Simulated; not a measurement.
# Bi, PBE: a self-consistent calculation at fixed positions

Program: an electronic-structure code (development build), plane waves with its own PAW datasets. The system is an isolated atom, molecule or cluster in a periodic box.

## Input

Lengths are in Å, energies in eV and positions fractional. Keys for the starting density, mixing and convergence are left out.

```yaml
crystal:
  lattice:
    - [6.899068, 0.0, 0.0]
    - [0.0, 8.270472, 0.0]
    - [0.0, 0.0, 9.631265]
  atoms:
    - { symbol: Bi, position: [0.057582, 0.445666, 0.273851] }
kpoints:
  mp_grid: { grid: [1, 1, 1], shift: [0.0, 0.0, 0.0] }
magnetization:
  spin_polarized: false
scf:
  occupations: { method: fermi_dirac }
  lower_state_search: "off"
hamiltonian:
  pseudopotentials: { kind: paw }
  xc: pbe
basis:
  ecutwfc: 420
```

## Result

- Free energy: -12393.0256 eV per cell, -12393.0256 eV per atom (its zero depends on the PAW datasets)
- Energy extrapolated to zero smearing: -12392.8184 eV per cell
- Valence electrons: 15
- k-points at the start of the run: 1
- Spin: not polarised

Electrons near each atom are the smooth valence density's integral over a sphere (radii in Å: Bi 1.40). The spheres may overlap, only waves up to 11 Å⁻¹ are summed, and the values aren't ionic charges.

| Atom | Electrons |
|---|---|
| Bi 1 | 12.65 |

Long-wave Fourier components of the smooth valence density, as its integral over the cell times exp(-iG·r), in electrons:

| h k l | d, Å | Re | Im |
|---|---|---|---|
| 0 0 1 | 9.631 | -2.07 | -13.7 |
| 0 1 0 | 8.271 | -12.7 | -4.52 |
| 1 0 0 | 6.899 | 12.2 | -4.60 |
| 0 1 1 | 6.274 | -2.39 | 12.3 |
| 0 1 -1 | 6.274 | 5.93 | -11.1 |
| 1 0 1 | 5.609 | -5.93 | -10.6 |
| 1 0 -1 | 5.609 | 2.55 | 11.8 |
| 1 1 0 | 5.298 | -11.8 | 0.24 |
| 1 -1 0 | 5.298 | -9.02 | 7.65 |
| 0 0 2 | 4.816 | -10.7 | 3.32 |
| 1 1 1 | 4.642 | 1.88 | 10.9 |
| 1 1 -1 | 4.642 | 1.43 | -11.0 |
| 1 -1 1 | 4.642 | 8.35 | 7.28 |
| 1 -1 -1 | 4.642 | -5.82 | -9.42 |

This state isn't known to be the ground state.
